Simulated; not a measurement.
# K2CdSe2O6, PBE: a self-consistent calculation at fixed positions

Program: an electronic-structure code (development build), plane waves with its own PAW datasets. The cell is a slab in vacuum. It was generated, and needn't be a real material.

## Input

Lengths are in Å, energies in eV and positions fractional. Keys for the starting density, mixing and convergence are left out.

```yaml
crystal:
  lattice:
    - [10.715576, 0.0, 0.0]
    - [1.43327, -5.464673, 0.0]
    - [0.0, 0.0, 12.563653]
  atoms:
    - { symbol: K, position: [0.786141, 0.36106, 0.123691] }
    - { symbol: K, position: [0.586986, 0.962726, 0.114698] }
    - { symbol: Cd, position: [0.186533, 0.164181, 0.11768] }
    - { symbol: Se, position: [0.361213, 0.575647, 0.147027] }
    - { symbol: Se, position: [0.016766, 0.745529, 0.090422] }
    - { symbol: O, position: [0.348936, 0.809592, 0.065714] }
    - { symbol: O, position: [0.51989, 0.497139, 0.177466] }
    - { symbol: O, position: [0.347148, 0.348115, 0.065066] }
    - { symbol: O, position: [0.029677, 0.519726, 0.17519] }
    - { symbol: O, position: [0.031587, 0.980565, 0.169575] }
    - { symbol: O, position: [0.858689, 0.840355, 0.060697] }
kpoints:
  mp_grid: { grid: [2, 4, 1], shift: [0.5, 0.0, 0.0] }
magnetization:
  spin_polarized: false
scf:
  occupations: { method: fermi_dirac }
  lower_state_search: "off"
hamiltonian:
  pseudopotentials: { kind: paw }
  xc: pbe
basis:
  ecutwfc: 420
```

## Result

- Free energy: -25669.6344 eV per cell, -2333.6031 eV per atom (its zero depends on the PAW datasets)
- Energy extrapolated to zero smearing: -25669.6344 eV per cell
- Valence electrons: 106
- k-points at the start of the run: 4
- Spin: not polarised

Electrons near each atom are the smooth valence density's integral over a sphere (radii in Å: K 1.40, Cd 1.40, Se 1.40, O 0.95). The spheres may overlap, only waves up to 11 Å⁻¹ are summed, and the values aren't ionic charges.

| Atom | Electrons |
|---|---|
| K 1 | 7.80 |
| K 2 | 7.80 |
| Cd 3 | 18.50 |
| Se 4 | 17.15 |
| Se 5 | 17.15 |
| O 6 | 5.77 |
| O 7 | 5.73 |
| O 8 | 5.73 |
| O 9 | 5.77 |
| O 10 | 5.72 |
| O 11 | 5.73 |

Long-wave Fourier components of the smooth valence density, as its integral over the cell times exp(-iG·r), in electrons:

| h k l | d, Å | Re | Im |
|---|---|---|---|
| 0 0 1 | 12.564 | 73.9 | -68.2 |
| 1 0 0 | 10.365 | 10.2 | -25.2 |
| 1 0 1 | 7.995 | -8.52 | -23.1 |
| 1 0 -1 | 7.995 | 24.8 | -11.8 |
| 0 0 2 | 6.282 | 6.84 | -85.6 |
| 0 1 0 | 5.465 | -5.28 | 8.25 |
| 1 1 0 | 5.436 | 6.41 | 8.36 |
| 1 0 2 | 5.372 | -18.0 | -9.35 |
| 1 0 -2 | 5.372 | 24.7 | 7.51 |
| 2 0 0 | 5.183 | 6.97 | 5.72 |
| 0 1 1 | 5.011 | 3.07 | 14.4 |
| 0 1 -1 | 5.011 | -2.52 | 0.24 |
| 1 1 1 | 4.989 | 3.50 | 0.51 |
| 1 1 -1 | 4.989 | -1.36 | 15.1 |

This state isn't known to be the ground state.
